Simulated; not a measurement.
# BaZn4As3, PBE: a self-consistent calculation at fixed positions

Program: an electronic-structure code (development build), plane waves with its own PAW datasets. The cell is a known structure type with other elements put in, at an estimated volume. It was generated, and needn't be a real material.

## Input

Lengths are in Å, energies in eV and positions fractional. Keys for the starting density, mixing and convergence are left out.

```yaml
crystal:
  lattice:
    - [4.140094, 0.0, 0.0]
    - [0.0, 4.140094, 0.0]
    - [0.0, 0.0, 10.472836]
  atoms:
    - { symbol: Ba, position: [0.0, 0.0, 0.5] }
    - { symbol: Zn, position: [0.0, 0.5, 0.15487] }
    - { symbol: Zn, position: [0.5, 0.0, 0.15487] }
    - { symbol: Zn, position: [0.0, 0.5, 0.84513] }
    - { symbol: Zn, position: [0.5, 0.0, 0.84513] }
    - { symbol: As, position: [0.5, 0.5, 0.28373] }
    - { symbol: As, position: [0.5, 0.5, 0.71627] }
    - { symbol: As, position: [0.0, 0.0, 0.0] }
kpoints:
  mp_grid: { grid: [4, 4, 2], shift: [0.5, 0.5, 0.0] }
magnetization:
  spin_polarized: false
scf:
  occupations: { method: fermi_dirac }
  lower_state_search: "off"
hamiltonian:
  pseudopotentials: { kind: paw }
  xc: pbe
basis:
  ecutwfc: 420
```

## Result

- Free energy: -33796.6395 eV per cell, -4224.5799 eV per atom (its zero depends on the PAW datasets)
- Energy extrapolated to zero smearing: -33796.5659 eV per cell
- Valence electrons: 103
- k-points at the start of the run: 6
- Spin: not polarised

Electrons near each atom are the smooth valence density's integral over a sphere (radii in Å: Ba 1.40, Zn 1.40, As 1.40). The spheres may overlap, only waves up to 11 Å⁻¹ are summed, and the values aren't ionic charges.

| Atom | Electrons |
|---|---|
| Ba 1 | 7.37 |
| Zn 2 | 11.36 |
| Zn 3 | 11.36 |
| Zn 4 | 11.36 |
| Zn 5 | 11.36 |
| As 6 | 14.21 |
| As 7 | 14.21 |
| As 8 | 14.31 |

Long-wave Fourier components of the smooth valence density, as its integral over the cell times exp(-iG·r), in electrons:

| h k l | d, Å | Re | Im |
|---|---|---|---|
| 0 0 1 | 10.473 | 25.4 | 0.00 |
| 0 0 2 | 5.236 | -19.4 | 0.00 |
| 0 1 0 | 4.140 | -6.76 | 0.00 |
| 1 0 0 | 4.140 | -6.76 | 0.00 |
| 0 1 1 | 3.850 | 11.6 | 0.00 |
| 0 1 -1 | 3.850 | 11.6 | 0.00 |
| 1 0 1 | 3.850 | 11.6 | 0.00 |
| 1 0 -1 | 3.850 | 11.6 | 0.00 |
| 0 0 3 | 3.491 | -15.6 | 0.00 |
| 0 1 2 | 3.248 | 33.8 | 0.00 |
| 0 1 -2 | 3.248 | 33.8 | 0.00 |
| 1 0 2 | 3.248 | 33.8 | 0.00 |
| 1 0 -2 | 3.248 | 33.8 | 0.00 |
| 1 1 0 | 2.928 | -0.20 | 0.00 |

This state isn't known to be the ground state.
